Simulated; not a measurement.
# Rb2F6V2, r2SCAN: a self-consistent calculation at fixed positions

Program: an electronic-structure code (development build), plane waves with its own PAW datasets. The cell matches entry 4344528 of the Crystallography Open Database, at 0.966 times its volume per atom.

## Input

Lengths are in Å, energies in eV and positions fractional. Keys for the starting density, mixing and convergence are left out.

```yaml
crystal:
  lattice:
    - [4.13395735, 4.13395735, 0.0]
    - [4.13395735, -4.13395735, 0.0]
    - [0.0, 0.0, 4.13395735]
  atoms:
    - { symbol: Rb, position: [0.0, 0.0, 0.0] }
    - { symbol: Rb, position: [0.5, 0.5, 0.0] }
    - { symbol: F, position: [0.0, 0.5, 0.0] }
    - { symbol: F, position: [0.5, 0.0, 0.0] }
    - { symbol: F, position: [0.25, 0.75, 0.5] }
    - { symbol: F, position: [0.75, 0.25, 0.5] }
    - { symbol: F, position: [0.25, 0.25, 0.5] }
    - { symbol: F, position: [0.75, 0.75, 0.5] }
    - { symbol: V, position: [0.0, 0.5, 0.5] }
    - { symbol: V, position: [0.5, 0.0, 0.5] }
kpoints:
  mp_grid: { grid: [3, 3, 4], shift: [0.5, 0.5, 0.5] }
magnetization:
  spin_polarized: true
scf:
  occupations: { method: fermi_dirac, width: 0.0522 }
hamiltonian:
  pseudopotentials: { kind: paw }
  xc: r2scan
basis:
  ecutwfc: 500
```

## Result

- Free energy: -17262.1741 eV per cell, -1726.2174 eV per atom (its zero depends on the PAW datasets)
- Energy extrapolated to zero smearing: -17262.1741 eV per cell
- Valence electrons: 86
- k-points at the start of the run: 18 (the crystal's symmetry wasn't imposed)
- Spin: collinear
- Total spin moment of the cell: about 0.0 μB

Electrons near each atom are the smooth valence density's integral over a sphere (radii in Å: Rb 1.40, F 0.96, V 1.40). The spheres may overlap, only waves up to 11 Å⁻¹ are summed, and the values aren't ionic charges. The spin moments are the program's own, from other spheres that don't overlap.

| Atom | Electrons | Spin moment, μB |
|---|---|---|
| Rb 1 | 7.50 | 0.00 |
| Rb 2 | 7.50 | 0.00 |
| F 3 | 6.77 | -0.03 |
| F 4 | 6.77 | 0.03 |
| F 5 | 6.77 | 0.00 |
| F 6 | 6.77 | 0.00 |
| F 7 | 6.77 | 0.00 |
| F 8 | 6.77 | 0.00 |
| V 9 | 12.34 | -2.24 |
| V 10 | 12.34 | 2.24 |

Long-wave Fourier components of the smooth valence density, as its integral over the cell times exp(-iG·r), in electrons:

| h k l | d, Å | Re | Im |
|---|---|---|---|
| 0 0 1 | 4.134 | -20.9 | 0.00 |
| 1 1 0 | 4.134 | -20.9 | 0.00 |
| 1 -1 0 | 4.134 | -20.9 | 0.00 |
| 0 2 0 | 2.923 | 13.6 | 0.00 |
| 1 1 1 | 2.923 | 13.6 | 0.00 |
| 1 1 -1 | 2.923 | 13.6 | 0.00 |
| 1 -1 1 | 2.923 | 13.6 | 0.00 |
| 1 -1 -1 | 2.923 | 13.6 | 0.00 |
| 2 0 0 | 2.923 | 13.6 | 0.00 |
| 0 2 1 | 2.387 | 20.2 | 0.00 |
| 0 2 -1 | 2.387 | 20.2 | 0.00 |
| 2 0 1 | 2.387 | 20.2 | 0.00 |
| 2 0 -1 | 2.387 | 20.2 | 0.00 |
| 0 0 2 | 2.067 | 41.1 | 0.00 |

This state isn't known to be the ground state.
